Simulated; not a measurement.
# S2W2ClBr, a composed functional: a self-consistent calculation at fixed positions

Program: an electronic-structure code (development build), plane waves with its own PAW datasets. The cell is a crystal's, with a point defect. It was generated, and needn't be a real material.

## Input

Lengths are in Å, energies in eV and positions fractional. Keys for the starting density, mixing and convergence are left out.

```yaml
crystal:
  lattice:
    - [4.120096, -0.095222, -0.020966]
    - [-0.095222, 4.163639, 0.082877]
    - [-0.037354, 0.147655, 7.148893]
  atoms:
    - { symbol: S, position: [0.00509, 0.499774, 0.141166] }
    - { symbol: S, position: [0.508183, 0.025305, 0.876694] }
    - { symbol: W, position: [0.98826, 0.04492, 0.018539], spin: 1.0 }
    - { symbol: W, position: [0.508554, 0.511284, 0.966826], spin: 1.0 }
    - { symbol: Cl, position: [0.037052, 0.495912, 0.71195] }
    - { symbol: Br, position: [0.475902, 0.974466, 0.286243] }
kpoints:
  mp_grid: { grid: [5, 4, 3], shift: [0, 0, 0] }
magnetization:
  spin_polarized: true
scf:
  occupations: { method: fermi_dirac }
hamiltonian:
  pseudopotentials: { kind: paw }
  xc:
    exchange: pbe
    correlation: pbe
    exx: { coeff: 0.391, omega: 0.237 }
basis:
  ecutwfc: 420
```

## Result

- Free energy: -26443.0764 eV per cell, -4407.1794 eV per atom (its zero depends on the PAW datasets)
- Energy extrapolated to zero smearing: -26443.0633 eV per cell
- Valence electrons: 54
- k-points at the start of the run: 31
- Spin: collinear
- Total spin moment of the cell: about -0.1 μB

Electrons near each atom are the smooth valence density's integral over a sphere (radii in Å: S 1.32, W 1.40, Cl 1.28, Br 1.40). The spheres may overlap, only waves up to 11 Å⁻¹ are summed, and the values aren't ionic charges. The spin moments are the program's own, from other spheres that don't overlap.

| Atom | Electrons | Spin moment, μB |
|---|---|---|
| S 1 | 6.05 | 0.02 |
| S 2 | 6.34 | -0.03 |
| W 3 | 13.02 | 0.70 |
| W 4 | 12.95 | -0.75 |
| Cl 5 | 6.24 | 0.11 |
| Br 6 | 6.15 | -0.12 |

Long-wave Fourier components of the smooth valence density, as its integral over the cell times exp(-iG·r), in electrons:

| h k l | d, Å | Re | Im |
|---|---|---|---|
| 0 0 1 | 7.144 | 28.2 | 0.92 |
| 0 1 0 | 4.158 | -0.95 | -2.13 |
| 1 0 0 | 4.117 | 0.36 | -0.45 |
| 0 1 1 | 3.658 | 0.90 | -8.05 |
| 1 0 -1 | 3.581 | -0.52 | 1.58 |
| 0 0 2 | 3.572 | 8.71 | 1.19 |
| 1 0 1 | 3.553 | -0.14 | 1.49 |
| 0 1 -1 | 3.532 | -0.37 | 3.18 |
| 1 -1 0 | 2.994 | 2.65 | 3.45 |
| 1 1 0 | 2.861 | 3.15 | -1.81 |
| 1 -1 -1 | 2.797 | 11.2 | 1.91 |
| 0 1 2 | 2.765 | 0.74 | 0.97 |
| 1 -1 1 | 2.728 | 10.4 | 2.32 |
| 1 0 -2 | 2.710 | -0.23 | 12.5 |

This state isn't known to be the ground state.
